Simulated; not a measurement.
# PrSb2, a composed functional: a self-consistent calculation at fixed positions

Program: an electronic-structure code (development build), plane waves with its own PAW datasets. The cell is a known structure type with other elements put in, at an estimated volume. It was generated, and needn't be a real material.

## Input

Lengths are in Å, energies in eV and positions fractional. Keys for the starting density, mixing and convergence are left out.

```yaml
crystal:
  lattice:
    - [2.598374, 4.500513, 0.0]
    - [-2.598374, 4.500513, 0.0]
    - [0.0, 0.0, 7.470394]
  atoms:
    - { symbol: Pr, position: [0.0, 0.0, 0.0] }
    - { symbol: Sb, position: [0.3333, 0.3334, 0.5] }
    - { symbol: Sb, position: [0.6666, 0.6667, 0.5] }
kpoints:
  mp_grid: { grid: [2, 2, 1], shift: [0, 0, 0] }
magnetization:
  spin_polarized: false
scf:
  occupations: { method: fermi_dirac, width: 0.0311 }
hamiltonian:
  pseudopotentials: { kind: paw }
  xc:
    exchange: pbe
    correlation: pbe
    exx: { coeff: 0.384, omega: 0.27 }
basis:
  ecutwfc: 420
```

## Result

The hybrid ran on the mesh above. Its free energy and density were then corrected to a 4×4×3 mesh, by adding the change that a PBE run showed between the two meshes.

- Free energy: -19917.1972 eV per cell, -6639.0657 eV per atom (its zero depends on the PAW datasets)
- Valence electrons: 43
- Spin: not polarised

Electrons near each atom are the smooth valence density's integral over a sphere (radii in Å: Pr 1.40, Sb 1.40). The spheres may overlap, only waves up to 11 Å⁻¹ are summed, and the values aren't ionic charges.

| Atom | Electrons |
|---|---|
| Pr 1 | 10.06 |
| Sb 2 | 12.92 |
| Sb 3 | 12.92 |

Long-wave Fourier components of the smooth valence density, as its integral over the cell times exp(-iG·r), in electrons:

| h k l | d, Å | Re | Im |
|---|---|---|---|
| 0 0 1 | 7.470 | -16.4 | 0.00 |
| 0 1 0 | 4.500 | -3.41 | 0.00 |
| 1 0 0 | 4.500 | -3.41 | 0.00 |
| 1 1 0 | 4.500 | -3.66 | 0.00 |
| 0 1 1 | 3.855 | 17.8 | 0.00 |
| 0 1 -1 | 3.855 | 17.8 | 0.00 |
| 1 0 1 | 3.855 | 17.8 | 0.00 |
| 1 0 -1 | 3.855 | 17.8 | 0.00 |
| 1 1 1 | 3.855 | 17.6 | 0.00 |
| 1 1 -1 | 3.855 | 17.6 | 0.00 |
| 0 0 2 | 3.735 | 27.7 | 0.00 |
| 0 1 2 | 2.874 | -3.07 | 0.00 |
| 0 1 -2 | 2.874 | -3.05 | 0.00 |
| 1 0 2 | 2.874 | -3.06 | 0.00 |

A later search on this cell and these settings reached a lower state, so the state above isn't the ground state.
